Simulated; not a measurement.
# Ba2Mn2O6, r2SCAN: a self-consistent calculation at fixed positions

Program: an electronic-structure code (development build), plane waves with its own PAW datasets. The cell is a known structure type with other elements put in, at an estimated volume. It was generated, and needn't be a real material.

## Input

Lengths are in Å, energies in eV and positions fractional. Keys for the starting density, mixing and convergence are left out.

```yaml
crystal:
  lattice:
    - [7.93506699, 0.0, 0.0]
    - [0.0, 3.9675335, 0.0]
    - [0.0, 0.0, 3.9675335]
  atoms:
    - { symbol: Ba, position: [0.25, 0.5, 0.5] }
    - { symbol: Ba, position: [0.75, 0.5, 0.5] }
    - { symbol: Mn, position: [0.0, 0.0, 0.0], spin: 4.5 }
    - { symbol: Mn, position: [0.5, 0.0, 0.0], spin: -4.5 }
    - { symbol: O, position: [0.0, 0.0, 0.5] }
    - { symbol: O, position: [0.5, 0.0, 0.5] }
    - { symbol: O, position: [0.25, 0.0, 0.0] }
    - { symbol: O, position: [0.75, 0.0, 0.0] }
    - { symbol: O, position: [0.0, 0.5, 0.0] }
    - { symbol: O, position: [0.5, 0.5, 0.0] }
kpoints:
  mp_grid: { grid: [3, 5, 5], shift: [0.5, 0.0, 0.0] }
magnetization:
  spin_polarized: true
scf:
  occupations: { method: fermi_dirac }
hamiltonian:
  pseudopotentials: { kind: paw }
  xc: r2scan
basis:
  ecutwfc: 500
```

## Result

- Free energy: -23157.3209 eV per cell, -2315.7321 eV per atom (its zero depends on the PAW datasets)
- Energy extrapolated to zero smearing: -23157.2727 eV per cell
- Valence electrons: 86
- k-points at the start of the run: 12
- Spin: collinear
- Total spin moment of the cell: about 0.0 μB

Electrons near each atom are the smooth valence density's integral over a sphere (radii in Å: Ba 1.40, Mn 1.40, O 0.95). The spheres may overlap, only waves up to 11 Å⁻¹ are summed, and the values aren't ionic charges. The spin moments are the program's own, from other spheres that don't overlap.

| Atom | Electrons | Spin moment, μB |
|---|---|---|
| Ba 1 | 7.45 | 0.00 |
| Ba 2 | 7.45 | 0.00 |
| Mn 3 | 14.99 | 2.64 |
| Mn 4 | 14.99 | -2.64 |
| O 5 | 5.68 | 0.07 |
| O 6 | 5.68 | -0.07 |
| O 7 | 5.68 | 0.00 |
| O 8 | 5.68 | 0.00 |
| O 9 | 5.68 | 0.07 |
| O 10 | 5.68 | -0.07 |

Long-wave Fourier components of the smooth valence density, as its integral over the cell times exp(-iG·r), in electrons:

| h k l | d, Å | Re | Im |
|---|---|---|---|
| 0 0 1 | 3.967 | 23.1 | 0.00 |
| 0 1 0 | 3.967 | 23.1 | 0.00 |
| 2 0 0 | 3.967 | 23.1 | 0.00 |
| 0 1 1 | 2.805 | 16.8 | 0.00 |
| 0 1 -1 | 2.805 | 16.8 | 0.00 |
| 2 0 1 | 2.805 | 16.8 | 0.00 |
| 2 0 -1 | 2.805 | 16.8 | 0.00 |
| 2 1 0 | 2.805 | 16.8 | 0.00 |
| 2 -1 0 | 2.805 | 16.8 | 0.00 |
| 2 1 1 | 2.291 | -8.14 | 0.00 |
| 2 1 -1 | 2.291 | -8.14 | 0.00 |
| 2 -1 1 | 2.291 | -8.14 | 0.00 |
| 2 -1 -1 | 2.291 | -8.14 | 0.00 |
| 0 0 2 | 1.984 | 34.4 | 0.00 |

This state isn't known to be the ground state.
